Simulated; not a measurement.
# Be2O2Os4Hf4, a composed functional: a self-consistent calculation at fixed positions

Program: an electronic-structure code (development build), plane waves with its own PAW datasets. The cell is a stack of two films. It was generated, and needn't be a real material.

## Input

Lengths are in Å, energies in eV and positions fractional. Keys for the starting density, mixing and convergence are left out.

```yaml
crystal:
  lattice:
    - [2.911049, -0.044354, -0.097502]
    - [-0.05692, 3.784026, 0.019261]
    - [-0.510751, 0.078622, 15.441882]
  atoms:
    - { symbol: Be, position: [0.873859, 0.981729, 0.050638] }
    - { symbol: Be, position: [0.327215, 0.49451, 0.098362] }
    - { symbol: O, position: [0.847519, 0.352893, 0.053053] }
    - { symbol: O, position: [0.381791, 0.854741, 0.100545] }
    - { symbol: Os, position: [0.019087, 0.746755, 0.241174] }
    - { symbol: Os, position: [0.006679, 0.737433, 0.4393] }
    - { symbol: Os, position: [0.018052, 0.729162, 0.623366] }
    - { symbol: Os, position: [0.037314, 0.741021, 0.828839] }
    - { symbol: Hf, position: [0.493217, 0.237391, 0.328639] }
    - { symbol: Hf, position: [0.524501, 0.228638, 0.531181] }
    - { symbol: Hf, position: [0.526837, 0.249124, 0.726393] }
    - { symbol: Hf, position: [0.564129, 0.254889, 0.914617] }
kpoints:
  mp_grid: { grid: [6, 5, 2], shift: [0.0, 0.5, 0.5] }
magnetization:
  spin_polarized: false
scf:
  occupations: { method: methfessel_paxton, width: 0.0816 }
  lower_state_search: "off"
hamiltonian:
  pseudopotentials: { kind: paw }
  xc: { exchange: { pbe: 0.2, rpw86: 0.8 }, correlation: lyp }
basis:
  ecutwfc: 420
```

## Result

- Free energy: -110128.0771 eV per cell, -9177.3398 eV per atom (its zero depends on the PAW datasets)
- Energy extrapolated to zero smearing: -110128.0769 eV per cell
- Valence electrons: 184
- k-points at the start of the run: 30
- Spin: not polarised

Electrons near each atom are the smooth valence density's integral over a sphere (radii in Å: Be 1.31, O 0.95, Os 1.40, Hf 1.40). The spheres may overlap, only waves up to 11 Å⁻¹ are summed, and the values aren't ionic charges.

| Atom | Electrons |
|---|---|
| Be 1 | 4.46 |
| Be 2 | 4.74 |
| O 3 | 5.98 |
| O 4 | 5.95 |
| Os 5 | 14.89 |
| Os 6 | 15.02 |
| Os 7 | 15.07 |
| Os 8 | 15.09 |
| Hf 9 | 24.31 |
| Hf 10 | 24.44 |
| Hf 11 | 24.31 |
| Hf 12 | 24.36 |

Long-wave Fourier components of the smooth valence density, as its integral over the cell times exp(-iG·r), in electrons:

| h k l | d, Å | Re | Im |
|---|---|---|---|
| 0 0 1 | 15.416 | -22.6 | 16.9 |
| 0 0 2 | 7.708 | -6.15 | 19.7 |
| 0 0 3 | 5.139 | 2.27 | 14.0 |
| 0 0 4 | 3.854 | 4.33 | -11.0 |
| 0 1 0 | 3.783 | 0.61 | -34.7 |
| 0 1 1 | 3.681 | 12.2 | -0.75 |
| 0 1 -1 | 3.666 | -17.3 | 4.52 |
| 0 1 2 | 3.407 | 16.5 | -8.51 |
| 0 1 -2 | 3.384 | -16.3 | -7.09 |
| 0 0 5 | 3.083 | -36.3 | 12.6 |
| 0 1 3 | 3.059 | 4.31 | -20.9 |
| 0 1 -3 | 3.034 | -8.95 | -21.1 |
| 1 0 0 | 2.905 | -32.0 | 7.50 |
| 1 0 -1 | 2.890 | 10.5 | 14.2 |

This state isn't known to be the ground state.
